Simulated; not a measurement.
# SnCoS4Cu2, r2SCAN +U: a self-consistent calculation at fixed positions

Program: an electronic-structure code (development build), plane waves with its own PAW datasets. The cell is strained, with displaced atoms. It was generated, and needn't be a real material.

## Input

Lengths are in Å, energies in eV and positions fractional. Keys for the starting density, mixing and convergence are left out.

```yaml
crystal:
  lattice:
    - [-0.046427, 5.309502, 0.037425]
    - [5.19737, -0.046427, 0.024871]
    - [2.550605, 2.594121, -5.30376]
  atoms:
    - { symbol: Sn, position: [0.461797, 0.493394, 0.059609] }
    - { symbol: Co, position: [0.023282, 0.05162, 0.978069] }
    - { symbol: S, position: [0.369635, 0.385067, 0.718211] }
    - { symbol: S, position: [0.630104, 0.102991, 0.223704] }
    - { symbol: S, position: [0.891683, 0.88559, 0.760137] }
    - { symbol: S, position: [0.139034, 0.676076, 0.198477] }
    - { symbol: Cu, position: [0.751502, 0.270004, 0.467834] }
    - { symbol: Cu, position: [0.248089, 0.770154, 0.470267] }
kpoints:
  mp_grid: { grid: [4, 4, 4], shift: [0.5, 0.0, 0.0] }
magnetization:
  spin_polarized: true
scf:
  occupations: { method: fermi_dirac }
hamiltonian:
  pseudopotentials: { kind: paw }
  xc: r2scan
  hubbard:
    projectors: all-electron-ortho-atomic
    sites: [{ species: Cu, l: d, u_eff: 6.96 }]
basis:
  ecutwfc: 500
```

## Result

- Free energy: -28055.9681 eV per cell, -3506.9960 eV per atom (its zero depends on the PAW datasets)
- Energy extrapolated to zero smearing: -28055.9608 eV per cell
- Valence electrons: 93
- k-points at the start of the run: 32
- Spin: collinear
- Total spin moment of the cell: about 3.0 μB

Electrons near each atom are the smooth valence density's integral over a sphere (radii in Å: Sn 1.40, Co 1.39, S 1.32, Cu 1.40). The spheres may overlap, only waves up to 11 Å⁻¹ are summed, and the values aren't ionic charges. The spin moments are the program's own, from other spheres that don't overlap.

| Atom | Electrons | Spin moment, μB |
|---|---|---|
| Sn 1 | 12.66 | 0.01 |
| Co 2 | 17.09 | 2.09 |
| S 3 | 5.55 | 0.10 |
| S 4 | 5.69 | 0.07 |
| S 5 | 5.46 | 0.10 |
| S 6 | 5.89 | 0.05 |
| Cu 7 | 18.62 | 0.04 |
| Cu 8 | 18.94 | 0.04 |

Long-wave Fourier components of the smooth valence density, as the integral over the cell of the density times exp(-iG·r), in electrons:

| h k l | d, Å | Re | Im |
|---|---|---|---|
| 0 0 1 | 5.334 | -6.80 | -8.35 |
| 1 0 0 | 4.780 | 4.75 | -5.30 |
| 1 0 1 | 4.726 | 5.57 | 2.30 |
| 0 1 0 | 4.690 | 4.81 | -3.88 |
| 0 1 1 | 4.654 | 5.93 | 0.79 |
| 1 -1 0 | 3.747 | -8.77 | 0.25 |
| 1 1 1 | 3.681 | -9.39 | -6.70 |
| 1 -1 -1 | 3.071 | 47.7 | -7.90 |
| 1 -1 1 | 3.062 | 46.2 | 22.3 |
| 1 1 0 | 3.054 | 49.7 | 3.52 |
| 1 1 2 | 3.006 | 49.7 | -8.39 |
| 1 0 -1 | 2.974 | 5.45 | -8.36 |
| 0 1 -1 | 2.948 | 3.87 | -7.07 |
| 1 0 2 | 2.935 | 3.72 | 5.92 |

This state isn't known to be the ground state.
